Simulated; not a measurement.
# GaS, PBE: a self-consistent calculation at fixed positions

Program: an electronic-structure code (development build), plane waves with its own PAW datasets. The system is an isolated atom, molecule or cluster in a periodic box.

## Input

Lengths are in Å, energies in eV and positions fractional. Keys for the starting density, mixing and convergence are left out.

```yaml
crystal:
  lattice:
    - [8.594491, 0.0, 0.0]
    - [0.0, 9.076718, 0.0]
    - [0.0, 0.0, 6.881497]
  atoms:
    - { symbol: Ga, position: [0.138844, 0.857632, 0.658131] }
    - { symbol: S, position: [0.002352, 0.676645, 0.779553] }
kpoints:
  mp_grid: { grid: [1, 1, 1], shift: [0.0, 0.0, 0.0] }
magnetization:
  spin_polarized: false
scf:
  occupations: { method: fermi_dirac }
  lower_state_search: "off"
hamiltonian:
  pseudopotentials: { kind: paw }
  xc: pbe
basis:
  ecutwfc: 420
```

## Result

- Free energy: -4683.1417 eV per cell, -2341.5708 eV per atom (its zero depends on the PAW datasets)
- Energy extrapolated to zero smearing: -4683.0233 eV per cell
- Valence electrons: 19
- k-points at the start of the run: 1
- Spin: not polarised

Electrons near each atom are the smooth valence density's integral over a sphere (radii in Å: Ga 1.40, S 1.32). The spheres may overlap, only waves up to 11 Å⁻¹ are summed, and the values aren't ionic charges.

| Atom | Electrons |
|---|---|
| Ga 1 | 11.74 |
| S 2 | 5.10 |

Long-wave Fourier components of the smooth valence density, as its integral over the cell times exp(-iG·r), in electrons:

| h k l | d, Å | Re | Im |
|---|---|---|---|
| 0 1 0 | 9.077 | 5.05 | 14.5 |
| 1 0 0 | 8.595 | 13.4 | -9.32 |
| 0 0 1 | 6.881 | -5.44 | 15.0 |
| 1 1 0 | 6.241 | 9.28 | 4.92 |
| 1 -1 0 | 6.241 | -4.55 | -15.8 |
| 0 1 1 | 5.484 | -15.8 | -0.15 |
| 0 1 -1 | 5.484 | 7.37 | -7.76 |
| 1 0 1 | 5.372 | 4.20 | 15.3 |
| 1 0 -1 | 5.372 | -10.3 | -6.02 |
| 1 1 1 | 4.623 | -10.2 | 7.83 |
| 1 1 -1 | 4.623 | -2.02 | -6.53 |
| 1 -1 1 | 4.623 | 13.4 | 1.42 |
| 1 -1 -1 | 4.623 | -11.8 | 8.75 |
| 0 2 0 | 4.538 | -4.92 | 7.04 |

This state isn't known to be the ground state.
